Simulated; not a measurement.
# MgAl, a composed functional: a self-consistent calculation at fixed positions

Program: an electronic-structure code (development build), plane waves with its own PAW datasets. The system is an isolated atom, molecule or cluster in a periodic box.

## Input

Lengths are in Å, energies in eV and positions fractional. Keys for the starting density, mixing and convergence are left out.

```yaml
crystal:
  lattice:
    - [9.774309, 0.0, 0.0]
    - [0.0, 10.50034, 0.0]
    - [0.0, 0.0, 14.007069]
  atoms:
    - { symbol: Mg, position: [0.760514, 0.838717, 0.126484] }
    - { symbol: Al, position: [0.747746, 0.914842, 0.964209] }
kpoints:
  mp_grid: { grid: [1, 1, 1], shift: [0.0, 0.0, 0.0] }
magnetization:
  spin_polarized: false
scf:
  occupations: { method: methfessel_paxton, width: 0.1136 }
  lower_state_search: "off"
hamiltonian:
  pseudopotentials: { kind: paw }
  xc:
    exchange: { pbe: { weight: 1.0, kappa: 1.041, mu: 0.1648 } }
    correlation: pbesol
basis:
  ecutwfc: 420
```

## Result

- Free energy: -2446.0334 eV per cell, -1223.0167 eV per atom (its zero depends on the PAW datasets)
- Energy extrapolated to zero smearing: -2446.0216 eV per cell
- Valence electrons: 13
- k-points at the start of the run: 1
- Spin: not polarised

Electrons near each atom are the smooth valence density's integral over a sphere (radii in Å: Mg 1.40, Al 1.40). The spheres may overlap, only waves up to 11 Å⁻¹ are summed, and the values aren't ionic charges.

| Atom | Electrons |
|---|---|
| Mg 1 | 8.86 |
| Al 2 | 1.71 |

Long-wave Fourier components of the smooth valence density, as its integral over the cell times exp(-iG·r), in electrons:

| h k l | d, Å | Re | Im |
|---|---|---|---|
| 0 0 1 | 14.007 | 9.55 | -6.25 |
| 0 1 0 | 10.500 | 7.31 | 9.39 |
| 1 0 0 | 9.774 | 0.58 | 12.0 |
| 0 1 1 | 8.402 | 10.8 | 3.70 |
| 0 1 -1 | 8.402 | 0.17 | 9.78 |
| 1 0 1 | 8.016 | 6.42 | 8.35 |
| 1 0 -1 | 8.016 | -5.63 | 9.23 |
| 1 1 0 | 7.154 | -8.53 | 7.22 |
| 1 -1 0 | 7.154 | 9.10 | 6.24 |
| 0 0 2 | 7.003 | 1.85 | -8.12 |
| 1 1 1 | 6.371 | -2.81 | 10.3 |
| 1 1 -1 | 6.371 | -9.43 | 0.46 |
| 1 -1 1 | 6.371 | 9.11 | -0.66 |
| 1 -1 -1 | 6.371 | 3.91 | 10.1 |

This state isn't known to be the ground state.
